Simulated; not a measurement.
# Ti2I2O6, LDA: a self-consistent calculation at fixed positions

Program: an electronic-structure code (development build), plane waves with its own PAW datasets. The cell is a known structure type with other elements put in, at an estimated volume. It was generated, and needn't be a real material.

## Input

Lengths are in Å, energies in eV and positions fractional. Keys for the starting density, mixing and convergence are left out.

```yaml
crystal:
  lattice:
    - [2.93774959, 5.08832471, 0.0]
    - [-2.93774959, 5.08832471, 0.0]
    - [-2.93774959, 1.69610386, 6.41244814]
  atoms:
    - { symbol: Ti, position: [0.0, 0.0, 0.0] }
    - { symbol: Ti, position: [0.5, 0.0, 0.5] }
    - { symbol: I, position: [0.25, 0.5, 0.75] }
    - { symbol: I, position: [0.75, 0.5, 0.25] }
    - { symbol: O, position: [0.5241, 0.2259, 0.75] }
    - { symbol: O, position: [0.25, 0.7741, 0.75] }
    - { symbol: O, position: [0.9759, 0.5, 0.75] }
    - { symbol: O, position: [0.4759, 0.7741, 0.25] }
    - { symbol: O, position: [0.75, 0.2259, 0.25] }
    - { symbol: O, position: [0.0241, 0.5, 0.25] }
kpoints:
  mp_grid: { grid: [4, 4, 3], shift: [0.0, 0.0, 0.5] }
magnetization:
  spin_polarized: false
scf:
  occupations: { method: fermi_dirac, width: 0.0207 }
  lower_state_search: "off"
hamiltonian:
  pseudopotentials: { kind: paw }
  xc: lda
basis:
  ecutwfc: 420
```

## Result

- Free energy: -22915.0661 eV per cell, -2291.5066 eV per atom (its zero depends on the PAW datasets)
- Energy extrapolated to zero smearing: -22915.0433 eV per cell
- Valence electrons: 94
- k-points at the start of the run: 17
- Spin: not polarised

Electrons near each atom are the smooth valence density's integral over a sphere (radii in Å: Ti 1.40, I 1.40, O 0.95). The spheres may overlap, only waves up to 11 Å⁻¹ are summed, and the values aren't ionic charges.

| Atom | Electrons |
|---|---|
| Ti 1 | 10.25 |
| Ti 2 | 10.25 |
| I 3 | 18.31 |
| I 4 | 18.31 |
| O 5 | 5.93 |
| O 6 | 5.93 |
| O 7 | 5.93 |
| O 8 | 5.93 |
| O 9 | 5.93 |
| O 10 | 5.93 |

Long-wave Fourier components of the smooth valence density, as its integral over the cell times exp(-iG·r), in electrons:

| h k l | d, Å | Re | Im |
|---|---|---|---|
| 1 0 -1 | 4.498 | -14.9 | 0.00 |
| 0 1 0 | 4.498 | -14.9 | 0.00 |
| 1 1 1 | 4.498 | -14.9 | 0.00 |
| 1 1 -1 | 3.495 | 44.8 | 0.00 |
| 0 1 2 | 3.495 | 44.8 | 0.00 |
| 1 0 1 | 3.495 | 44.8 | 0.00 |
| 0 0 2 | 3.206 | -33.2 | 0.00 |
| 1 2 1 | 2.938 | 22.9 | 0.00 |
| 1 -1 -1 | 2.938 | 22.9 | 0.00 |
| 2 1 0 | 2.938 | 22.9 | 0.00 |
| 1 2 0 | 2.671 | 18.8 | 0.00 |
| 1 2 2 | 2.671 | -18.8 | 0.00 |
| 1 -1 0 | 2.671 | -18.8 | 0.00 |
| 1 -1 -2 | 2.671 | 18.8 | 0.00 |

This state isn't known to be the ground state.
